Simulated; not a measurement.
# LiAlF4, PBE: a self-consistent calculation at fixed positions

Program: an electronic-structure code (development build), plane waves with its own PAW datasets. The cell is a known structure type with other elements put in, at an estimated volume. It was generated, and needn't be a real material.

## Input

Lengths are in Å, energies in eV and positions fractional. Keys for the starting density, mixing and convergence are left out.

```yaml
crystal:
  lattice:
    - [3.37209, 0.0, 0.0]
    - [0.0, 3.37209, 0.0]
    - [0.0, 0.0, 5.933484]
  atoms:
    - { symbol: Li, position: [0.5, 0.5, 0.5] }
    - { symbol: Al, position: [0.0, 0.0, 0.0] }
    - { symbol: F, position: [0.5, 0.0, 0.0] }
    - { symbol: F, position: [0.0, 0.5, 0.0] }
    - { symbol: F, position: [0.0, 0.0, 0.2728] }
    - { symbol: F, position: [0.0, 0.0, 0.7272] }
kpoints:
  mp_grid: { grid: [5, 5, 3], shift: [0.5, 0.5, 0.0] }
magnetization:
  spin_polarized: false
scf:
  occupations: { method: fermi_dirac, width: 0.0223 }
  lower_state_search: "off"
hamiltonian:
  pseudopotentials: { kind: paw }
  xc: pbe
basis:
  ecutwfc: 420
```

## Result

- Free energy: -3981.6743 eV per cell, -663.6124 eV per atom (its zero depends on the PAW datasets)
- Energy extrapolated to zero smearing: -3981.6743 eV per cell
- Valence electrons: 34
- k-points at the start of the run: 12
- Spin: not polarised

Electrons near each atom are the smooth valence density's integral over a sphere (radii in Å: Li 1.40, Al 1.40, F 0.96). The spheres may overlap, only waves up to 11 Å⁻¹ are summed, and the values aren't ionic charges.

| Atom | Electrons |
|---|---|
| Li 1 | 2.13 |
| Al 2 | 8.04 |
| F 3 | 6.94 |
| F 4 | 6.94 |
| F 5 | 6.83 |
| F 6 | 6.83 |

Long-wave Fourier components of the smooth valence density, as its integral over the cell times exp(-iG·r), in electrons:

| h k l | d, Å | Re | Im |
|---|---|---|---|
| 0 0 1 | 5.934 | 10.9 | 0.00 |
| 0 1 0 | 3.372 | 10.6 | 0.00 |
| 1 0 0 | 3.372 | 10.6 | 0.00 |
| 0 0 2 | 2.967 | 2.57 | 0.00 |
| 0 1 1 | 2.932 | 0.56 | 0.00 |
| 0 1 -1 | 2.932 | 0.56 | 0.00 |
| 1 0 1 | 2.932 | 0.56 | 0.00 |
| 1 0 -1 | 2.932 | 0.56 | 0.00 |
| 1 1 0 | 2.384 | 1.70 | 0.00 |
| 1 -1 0 | 2.384 | 1.70 | 0.00 |
| 0 1 2 | 2.227 | -10.2 | 0.00 |
| 0 1 -2 | 2.227 | -10.2 | 0.00 |
| 1 0 2 | 2.227 | -10.2 | 0.00 |
| 1 0 -2 | 2.227 | -10.2 | 0.00 |

This state isn't known to be the ground state.
